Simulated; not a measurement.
# F6Rb2Bi, r2SCAN: a self-consistent calculation at fixed positions

Program: an electronic-structure code (development build), plane waves with its own PAW datasets. The cell is a known structure type with other elements put in, at an estimated volume. It was generated, and needn't be a real material.

## Input

Lengths are in Å, energies in eV and positions fractional. Keys for the starting density, mixing and convergence are left out.

```yaml
crystal:
  lattice:
    - [3.448468, 5.972918, 0.0]
    - [-3.448468, 5.972918, 0.0]
    - [0.0, 0.0, 3.856243]
  atoms:
    - { symbol: F, position: [0.22, 0.78, 0.5] }
    - { symbol: F, position: [0.78, 0.0, 0.5] }
    - { symbol: F, position: [0.0, 0.22, 0.5] }
    - { symbol: Rb, position: [0.3333, 0.3334, 0.5] }
    - { symbol: Rb, position: [0.6667, 0.6666, 0.5] }
    - { symbol: F, position: [0.64, 0.36, 0.0] }
    - { symbol: F, position: [0.36, 0.0, 0.0] }
    - { symbol: F, position: [0.0, 0.64, 0.0] }
    - { symbol: Bi, position: [0.0, 0.0, 0.0] }
kpoints:
  mp_grid: { grid: [3, 3, 5], shift: [0.0, 0.0, 0.5] }
magnetization:
  spin_polarized: false
scf:
  occupations: { method: fermi_dirac, width: 0.0233 }
  lower_state_search: "off"
hamiltonian:
  pseudopotentials: { kind: paw }
  xc: r2scan
basis:
  ecutwfc: 500
```

## Result

- Free energy: -23830.5685 eV per cell, -2647.8409 eV per atom (its zero depends on the PAW datasets)
- Energy extrapolated to zero smearing: -23830.5627 eV per cell
- Valence electrons: 75
- k-points at the start of the run: 12
- Spin: not polarised

Electrons near each atom are the smooth valence density's integral over a sphere (radii in Å: F 0.96, Rb 1.40, Bi 1.40). The spheres may overlap, only waves up to 11 Å⁻¹ are summed, and the values aren't ionic charges.

| Atom | Electrons |
|---|---|
| F 1 | 6.67 |
| F 2 | 6.67 |
| F 3 | 6.67 |
| Rb 4 | 7.48 |
| Rb 5 | 7.48 |
| F 6 | 6.63 |
| F 7 | 6.63 |
| F 8 | 6.63 |
| Bi 9 | 12.22 |

Long-wave Fourier components of the smooth valence density, as its integral over the cell times exp(-iG·r), in electrons:

| h k l | d, Å | Re | Im |
|---|---|---|---|
| 0 1 0 | 5.973 | 12.2 | 0.00 |
| 1 0 0 | 5.973 | 12.2 | 0.00 |
| 1 1 0 | 5.973 | 12.2 | 0.00 |
| 0 0 1 | 3.856 | -1.46 | 0.00 |
| 1 2 0 | 3.449 | 6.71 | -5.62 |
| 1 -1 0 | 3.449 | 6.71 | -5.62 |
| 2 1 0 | 3.449 | 6.71 | 5.62 |
| 0 1 1 | 3.240 | 3.45 | 0.00 |
| 0 1 -1 | 3.240 | 3.45 | 0.00 |
| 1 0 1 | 3.240 | 3.45 | 0.00 |
| 1 0 -1 | 3.240 | 3.45 | 0.00 |
| 1 1 1 | 3.240 | 3.45 | 0.00 |
| 1 1 -1 | 3.240 | 3.45 | 0.00 |
| 0 2 0 | 2.986 | 2.24 | 0.00 |

This state isn't known to be the ground state.
